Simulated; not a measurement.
# ThAs, r2SCAN: a self-consistent calculation at fixed positions

Program: an electronic-structure code (development build), plane waves with its own PAW datasets. The cell is strained, with displaced atoms. It was generated, and needn't be a real material.

## Input

Lengths are in Å, energies in eV and positions fractional. Keys for the starting density, mixing and convergence are left out.

```yaml
crystal:
  lattice:
    - [0.023314, 3.085836, 3.116282]
    - [3.045141, 0.027215, 3.112381]
    - [2.997059, 3.033854, 0.075297]
  atoms:
    - { symbol: Th, position: [0.00703, 0.986752, 0.006906] }
    - { symbol: As, position: [0.499396, 0.502357, 0.506514] }
kpoints:
  mp_grid: { grid: [5, 5, 5], shift: [0.0, 0.0, 0.5] }
magnetization:
  spin_polarized: false
scf:
  occupations: { method: fermi_dirac, width: 0.0202 }
  lower_state_search: "off"
hamiltonian:
  pseudopotentials: { kind: paw }
  xc: r2scan
basis:
  ecutwfc: 500
```

## Result

- Free energy: -18112.2914 eV per cell, -9056.1457 eV per atom (its zero depends on the PAW datasets)
- Energy extrapolated to zero smearing: -18112.2903 eV per cell
- Valence electrons: 27
- k-points at the start of the run: 63
- Spin: not polarised

Electrons near each atom are the smooth valence density's integral over a sphere (radii in Å: Th 1.40, As 1.40). The spheres may overlap, only waves up to 11 Å⁻¹ are summed, and the values aren't ionic charges.

| Atom | Electrons |
|---|---|
| Th 1 | 8.46 |
| As 2 | 14.32 |

Long-wave Fourier components of the smooth valence density, as its integral over the cell times exp(-iG·r), in electrons:

| h k l | d, Å | Re | Im |
|---|---|---|---|
| 1 1 1 | 3.562 | -6.14 | 0.57 |
| 1 0 0 | 3.526 | -6.17 | -0.27 |
| 0 1 0 | 3.521 | -6.19 | 0.59 |
| 0 0 1 | 3.447 | -6.18 | 0.24 |
| 1 1 0 | 3.075 | 14.2 | 0.04 |
| 1 0 1 | 3.045 | 14.1 | -0.72 |
| 0 1 1 | 3.009 | 13.9 | -0.41 |
| 2 1 1 | 2.193 | 9.38 | -0.45 |
| 1 2 1 | 2.176 | 9.25 | -0.40 |
| 1 -1 0 | 2.150 | 9.08 | -0.04 |
| 0 1 -1 | 2.136 | 9.03 | 0.38 |
| 1 1 2 | 2.131 | 8.96 | -0.77 |
| 1 0 -1 | 2.126 | 8.96 | 0.34 |
| 2 2 1 | 1.873 | -5.83 | 0.44 |

This state isn't known to be the ground state.
